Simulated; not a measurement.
# TmCd2Hg2, PBE: a self-consistent calculation at fixed positions

Program: an electronic-structure code (development build), plane waves with its own PAW datasets. The cell is a known structure type with other elements put in, then strained and with its atoms displaced. It was generated, and needn't be a real material.

## Input

Lengths are in Å, energies in eV and positions fractional. Keys for the starting density, mixing and convergence are left out.

```yaml
crystal:
  lattice:
    - [2.261196, 3.881628, 0.032862]
    - [-2.249353, 3.87479, -0.0144]
    - [0.078507, 0.017706, 7.582934]
  atoms:
    - { symbol: Tm, position: [0.944143, 0.025358, 0.001112] }
    - { symbol: Cd, position: [0.328138, 0.371631, 0.637717] }
    - { symbol: Cd, position: [0.644157, 0.686065, 0.389106] }
    - { symbol: Hg, position: [0.325126, 0.329978, 0.2541] }
    - { symbol: Hg, position: [0.705952, 0.665104, 0.747729] }
kpoints:
  mp_grid: { grid: [5, 5, 3], shift: [0.0, 0.5, 0.5] }
magnetization:
  spin_polarized: false
scf:
  occupations: { method: fermi_dirac }
  lower_state_search: "off"
hamiltonian:
  pseudopotentials: { kind: paw }
  xc: pbe
basis:
  ecutwfc: 420
```

## Result

- Free energy: -57047.5397 eV per cell, -11409.5079 eV per atom (its zero depends on the PAW datasets)
- Energy extrapolated to zero smearing: -57047.3225 eV per cell
- Valence electrons: 103
- k-points at the start of the run: 38
- Spin: not polarised

Electrons near each atom are the smooth valence density's integral over a sphere (radii in Å: Tm 1.40, Cd 1.40, Hg 1.40). The spheres may overlap, only waves up to 11 Å⁻¹ are summed, and the values aren't ionic charges.

| Atom | Electrons |
|---|---|
| Tm 1 | 20.78 |
| Cd 2 | 18.86 |
| Cd 3 | 18.81 |
| Hg 4 | 18.71 |
| Hg 5 | 18.78 |

Long-wave Fourier components of the smooth valence density, as its integral over the cell times exp(-iG·r), in electrons:

| h k l | d, Å | Re | Im |
|---|---|---|---|
| 0 0 1 | 7.582 | -5.80 | 2.08 |
| 1 0 0 | 3.904 | -11.0 | 5.76 |
| 0 1 0 | 3.894 | -14.0 | 0.02 |
| 1 1 0 | 3.878 | -13.4 | 6.12 |
| 0 0 2 | 3.791 | -11.4 | 0.04 |
| 1 0 1 | 3.500 | 19.1 | 8.53 |
| 0 1 -1 | 3.486 | 35.5 | -1.49 |
| 1 1 1 | 3.459 | 28.0 | 3.09 |
| 1 1 -1 | 3.446 | 22.5 | 4.71 |
| 1 0 -1 | 3.442 | 35.8 | 2.51 |
| 0 1 1 | 3.442 | 20.5 | -10.6 |
| 1 0 2 | 2.748 | 2.19 | 5.70 |
| 0 1 -2 | 2.738 | 46.3 | -2.15 |
| 1 1 2 | 2.717 | 50.2 | -4.59 |

This state isn't known to be the ground state.
